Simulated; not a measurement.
# Sr2H2Ge2Ga2, r2SCAN: a self-consistent calculation at fixed positions

Program: an electronic-structure code (development build), plane waves with its own PAW datasets. The cell is strained, with displaced atoms. It was generated, and needn't be a real material.

## Input

Lengths are in Å, energies in eV and positions fractional. Keys for the starting density, mixing and convergence are left out.

```yaml
crystal:
  lattice:
    - [4.238767, -0.126746, -4.941058]
    - [-2.097798, 3.661441, 0.111605]
    - [4.140944, 0.120117, 4.85794]
  atoms:
    - { symbol: Sr, position: [0.004859, 0.977413, 0.990396] }
    - { symbol: Sr, position: [0.511654, 0.993174, 0.499631] }
    - { symbol: H, position: [0.375397, 0.317431, 0.282106] }
    - { symbol: H, position: [0.880008, 0.353395, 0.79569] }
    - { symbol: Ge, position: [0.456479, 0.666432, 0.877388] }
    - { symbol: Ge, position: [0.947333, 0.684368, 0.375106] }
    - { symbol: Ga, position: [0.060095, 0.364598, 0.61685] }
    - { symbol: Ga, position: [0.539118, 0.298554, 0.105708] }
kpoints:
  mp_grid: { grid: [3, 5, 3], shift: [0.0, 0.0, 0.0] }
magnetization:
  spin_polarized: false
scf:
  occupations: { method: fermi_dirac }
  lower_state_search: "off"
hamiltonian:
  pseudopotentials: { kind: paw }
  xc: r2scan
basis:
  ecutwfc: 500
```

## Result

- Free energy: -23332.8875 eV per cell, -2916.6109 eV per atom (its zero depends on the PAW datasets)
- Energy extrapolated to zero smearing: -23332.8871 eV per cell
- Valence electrons: 76
- k-points at the start of the run: 23
- Spin: not polarised

Electrons near each atom are the smooth valence density's integral over a sphere (radii in Å: Sr 1.40, H 0.66, Ge 1.40, Ga 1.40). The spheres may overlap, only waves up to 11 Å⁻¹ are summed, and the values aren't ionic charges.

| Atom | Electrons |
|---|---|
| Sr 1 | 8.09 |
| Sr 2 | 8.06 |
| H 3 | 0.71 |
| H 4 | 0.70 |
| Ge 5 | 13.16 |
| Ge 6 | 13.09 |
| Ga 7 | 12.26 |
| Ga 8 | 12.30 |

Long-wave Fourier components of the smooth valence density, as the integral over the cell of the density times exp(-iG·r), in electrons:

| h k l | d, Å | Re | Im |
|---|---|---|---|
| 0 0 1 | 5.856 | 0.71 | 0.93 |
| 1 0 0 | 5.814 | -0.61 | -0.44 |
| 1 0 -1 | 4.894 | -26.3 | 0.51 |
| 1 -1 0 | 3.949 | -1.08 | -1.41 |
| 0 1 -1 | 3.799 | 2.13 | 1.43 |
| 0 1 0 | 3.656 | -8.99 | 1.90 |
| 1 -1 1 | 3.636 | -11.5 | -2.51 |
| 1 0 1 | 3.634 | -10.4 | -1.04 |
| 1 -1 -1 | 3.002 | 38.9 | 0.03 |
| 1 0 -2 | 2.985 | 0.27 | -0.24 |
| 2 -1 0 | 2.979 | 12.2 | -3.63 |
| 2 0 -1 | 2.968 | -0.26 | 0.94 |
| 0 0 2 | 2.928 | 10.9 | 2.76 |
| 2 0 0 | 2.907 | 38.9 | 0.92 |

This state isn't known to be the ground state.
